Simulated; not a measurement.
# MnS, PBE: a self-consistent calculation at fixed positions

Program: an electronic-structure code (development build), plane waves with its own PAW datasets. The cell is a known structure type with other elements put in, then strained and with its atoms displaced. It was generated, and needn't be a real material.

## Input

Lengths are in Å, energies in eV and positions fractional. Keys for the starting density, mixing and convergence are left out.

```yaml
crystal:
  lattice:
    - [0.042709, 2.55772, 2.554149]
    - [2.579123, 0.010581, 2.586278]
    - [2.592757, 2.603483, -0.003053]
  atoms:
    - { symbol: Mn, position: [0.023226, 0.015695, 0.012109] }
    - { symbol: S, position: [0.561552, 0.506677, 0.457079] }
kpoints:
  mp_grid: { grid: [6, 6, 6], shift: [0.0, 0.5, 0.0] }
magnetization:
  spin_polarized: false
scf:
  occupations: { method: fermi_dirac }
  lower_state_search: "off"
hamiltonian:
  pseudopotentials: { kind: paw }
  xc: pbe
basis:
  ecutwfc: 420
```

## Result

- Free energy: -4800.0596 eV per cell, -2400.0298 eV per atom (its zero depends on the PAW datasets)
- Energy extrapolated to zero smearing: -4799.9472 eV per cell
- Valence electrons: 21
- k-points at the start of the run: 108
- Spin: not polarised

Electrons near each atom are the smooth valence density's integral over a sphere (radii in Å: Mn 1.40, S 1.32). The spheres may overlap, only waves up to 11 Å⁻¹ are summed, and the values aren't ionic charges.

| Atom | Electrons |
|---|---|
| Mn 1 | 14.18 |
| S 2 | 5.33 |

Long-wave Fourier components of the smooth valence density, as its integral over the cell times exp(-iG·r), in electrons:

| h k l | d, Å | Re | Im |
|---|---|---|---|
| 0 0 1 | 2.992 | 7.84 | -1.55 |
| 1 1 1 | 2.987 | 7.27 | -2.89 |
| 0 1 0 | 2.971 | 7.72 | -0.92 |
| 1 0 0 | 2.922 | 7.83 | -0.51 |
| 1 0 1 | 2.575 | 11.0 | -2.29 |
| 1 1 0 | 2.571 | 10.8 | -3.02 |
| 0 1 1 | 2.564 | 11.0 | -1.23 |
| 1 1 2 | 1.837 | 6.83 | -2.62 |
| 0 1 -1 | 1.832 | 7.33 | -0.29 |
| 1 2 1 | 1.826 | 6.71 | -2.88 |
| 2 1 1 | 1.807 | 6.42 | -3.27 |
| 1 0 -1 | 1.805 | 7.08 | -0.72 |
| 1 -1 0 | 1.797 | 7.11 | -0.46 |
| 1 0 2 | 1.566 | 5.31 | -1.69 |

This state isn't known to be the ground state.
